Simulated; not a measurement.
# Pt2S6La2, a composed functional: a self-consistent calculation at fixed positions

Program: an electronic-structure code (development build), plane waves with its own PAW datasets. The cell is a known structure type with other elements put in, then strained and with its atoms displaced. It was generated, and needn't be a real material.

## Input

Lengths are in Å, energies in eV and positions fractional. Keys for the starting density, mixing and convergence are left out.

```yaml
crystal:
  lattice:
    - [3.834649, -0.011848, 0.001527]
    - [1.936396, -6.142895, -0.014224]
    - [-0.003702, -0.022577, -9.187186]
  atoms:
    - { symbol: Pt, position: [0.015922, 0.017665, 0.998487] }
    - { symbol: Pt, position: [0.968068, 0.007003, 0.499407] }
    - { symbol: S, position: [0.32922, 0.297996, 0.976837] }
    - { symbol: S, position: [0.698548, 0.699076, 0.448711] }
    - { symbol: S, position: [0.571542, 0.743321, 0.089591] }
    - { symbol: S, position: [0.373425, 0.265115, 0.560366] }
    - { symbol: S, position: [0.011565, 0.854424, 0.757888] }
    - { symbol: S, position: [0.817864, 0.258159, 0.254494] }
    - { symbol: La, position: [0.693007, 0.495754, 0.764924] }
    - { symbol: La, position: [0.202733, 0.488561, 0.23584] }
kpoints:
  mp_grid: { grid: [5, 3, 2], shift: [0.5, 0.5, 0.0] }
magnetization:
  spin_polarized: false
scf:
  occupations: { method: gaussian, width: 0.0537 }
  lower_state_search: "off"
hamiltonian:
  pseudopotentials: { kind: paw }
  xc: { exchange: r2scan, correlation: pbe }
basis:
  ecutwfc: 500
```

## Result

- Free energy: -43041.6231 eV per cell, -4304.1623 eV per atom (its zero depends on the PAW datasets)
- Energy extrapolated to zero smearing: -43041.6169 eV per cell
- Valence electrons: 94
- k-points at the start of the run: 16
- Spin: not polarised

Electrons near each atom are the smooth valence density's integral over a sphere (radii in Å: Pt 1.40, S 1.32, La 1.40). The spheres may overlap, only waves up to 11 Å⁻¹ are summed, and the values aren't ionic charges.

| Atom | Electrons |
|---|---|
| Pt 1 | 16.75 |
| Pt 2 | 16.67 |
| S 3 | 5.45 |
| S 4 | 5.25 |
| S 5 | 5.35 |
| S 6 | 5.32 |
| S 7 | 5.35 |
| S 8 | 5.69 |
| La 9 | 8.10 |
| La 10 | 8.60 |

Long-wave Fourier components of the smooth valence density, as its integral over the cell times exp(-iG·r), in electrons:

| h k l | d, Å | Re | Im |
|---|---|---|---|
| 0 0 1 | 9.187 | 1.64 | -1.87 |
| 0 1 0 | 6.137 | 13.9 | -4.25 |
| 0 1 1 | 5.115 | -3.47 | 2.38 |
| 0 1 -1 | 5.091 | 1.45 | -4.57 |
| 0 0 2 | 4.594 | 18.9 | -1.90 |
| 0 1 2 | 3.686 | 31.2 | -2.30 |
| 0 1 -2 | 3.669 | 31.7 | -2.15 |
| 1 1 0 | 3.667 | 21.3 | 0.29 |
| 1 0 0 | 3.654 | 21.0 | 3.22 |
| 1 1 1 | 3.406 | 2.70 | -1.64 |
| 1 1 -1 | 3.405 | -0.73 | -8.18 |
| 1 0 -1 | 3.398 | 2.27 | -5.62 |
| 1 0 1 | 3.392 | -3.52 | -6.47 |
| 0 2 0 | 3.068 | 16.7 | 0.64 |

This state isn't known to be the ground state.
